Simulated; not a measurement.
# TbO4BeBi2, r2SCAN +U: a self-consistent calculation at fixed positions

Program: an electronic-structure code (development build), plane waves with its own PAW datasets. The cell is a known structure type with other elements put in, then strained and with its atoms displaced. It was generated, and needn't be a real material.

## Input

Lengths are in Å, energies in eV and positions fractional. Keys for the starting density, mixing and convergence are left out.

```yaml
crystal:
  lattice:
    - [3.772117, 0.029366, -0.008633]
    - [0.029366, 3.756515, 0.026284]
    - [-0.020374, 0.062032, 8.878025]
  atoms:
    - { symbol: Tb, position: [0.012133, 0.990586, 0.006177] }
    - { symbol: O, position: [0.504354, 0.989398, 0.84091] }
    - { symbol: O, position: [0.009666, 0.529352, 0.848493] }
    - { symbol: O, position: [0.491919, 0.010308, 0.158224] }
    - { symbol: O, position: [0.006699, 0.496258, 0.150948] }
    - { symbol: Be, position: [0.995513, 0.016931, 0.492485] }
    - { symbol: Bi, position: [0.492482, 0.484281, 0.740039] }
    - { symbol: Bi, position: [0.497033, 0.486299, 0.26925] }
kpoints:
  mp_grid: { grid: [5, 5, 2], shift: [0.0, 0.5, 0.5] }
magnetization:
  spin_polarized: false
scf:
  occupations: { method: fermi_dirac, width: 0.0294 }
hamiltonian:
  pseudopotentials: { kind: paw }
  xc: r2scan
  hubbard: { projectors: atomic, sites: [{ species: Tb, l: f, u_eff: 2.5 }] }
basis:
  ecutwfc: 500
```

## Result

- Free energy: -37140.4449 eV per cell, -4642.5556 eV per atom (its zero depends on the PAW datasets)
- Energy extrapolated to zero smearing: -37140.4391 eV per cell
- Valence electrons: 75
- k-points at the start of the run: 25
- Spin: not polarised

Electrons near each atom are the smooth valence density's integral over a sphere (radii in Å: Tb 1.40, O 0.95, Be 1.31, Bi 1.40). The spheres may overlap, only waves up to 11 Å⁻¹ are summed, and the values aren't ionic charges.

| Atom | Electrons |
|---|---|
| Tb 1 | 16.97 |
| O 2 | 5.85 |
| O 3 | 5.83 |
| O 4 | 5.84 |
| O 5 | 5.83 |
| Be 6 | 1.21 |
| Bi 7 | 13.05 |
| Bi 8 | 12.97 |

Eigenvalues of the Hubbard occupation matrices (for one spin):

- Tb 1 4f: 0.02 0.02 0.07 1.00 1.00 1.00 1.00

Long-wave Fourier components of the smooth valence density, as its integral over the cell times exp(-iG·r), in electrons:

| h k l | d, Å | Re | Im |
|---|---|---|---|
| 0 0 1 | 8.877 | 26.5 | -0.66 |
| 0 0 2 | 4.439 | -13.2 | 0.17 |
| 1 0 0 | 3.772 | -4.99 | -2.27 |
| 0 1 0 | 3.756 | -4.76 | -0.22 |
| 1 0 -1 | 3.477 | 14.4 | -0.72 |
| 0 1 1 | 3.477 | 12.4 | 0.93 |
| 1 0 1 | 3.466 | 14.3 | -1.90 |
| 0 1 -1 | 3.442 | 14.7 | 1.93 |
| 0 0 3 | 2.959 | -2.33 | -1.93 |
| 0 1 2 | 2.887 | 24.2 | 0.11 |
| 1 0 -2 | 2.881 | 27.4 | 1.47 |
| 1 0 2 | 2.868 | 26.6 | -1.85 |
| 0 1 -2 | 2.848 | 26.5 | 3.27 |
| 1 1 0 | 2.683 | 7.75 | 2.51 |

This state isn't known to be the ground state.
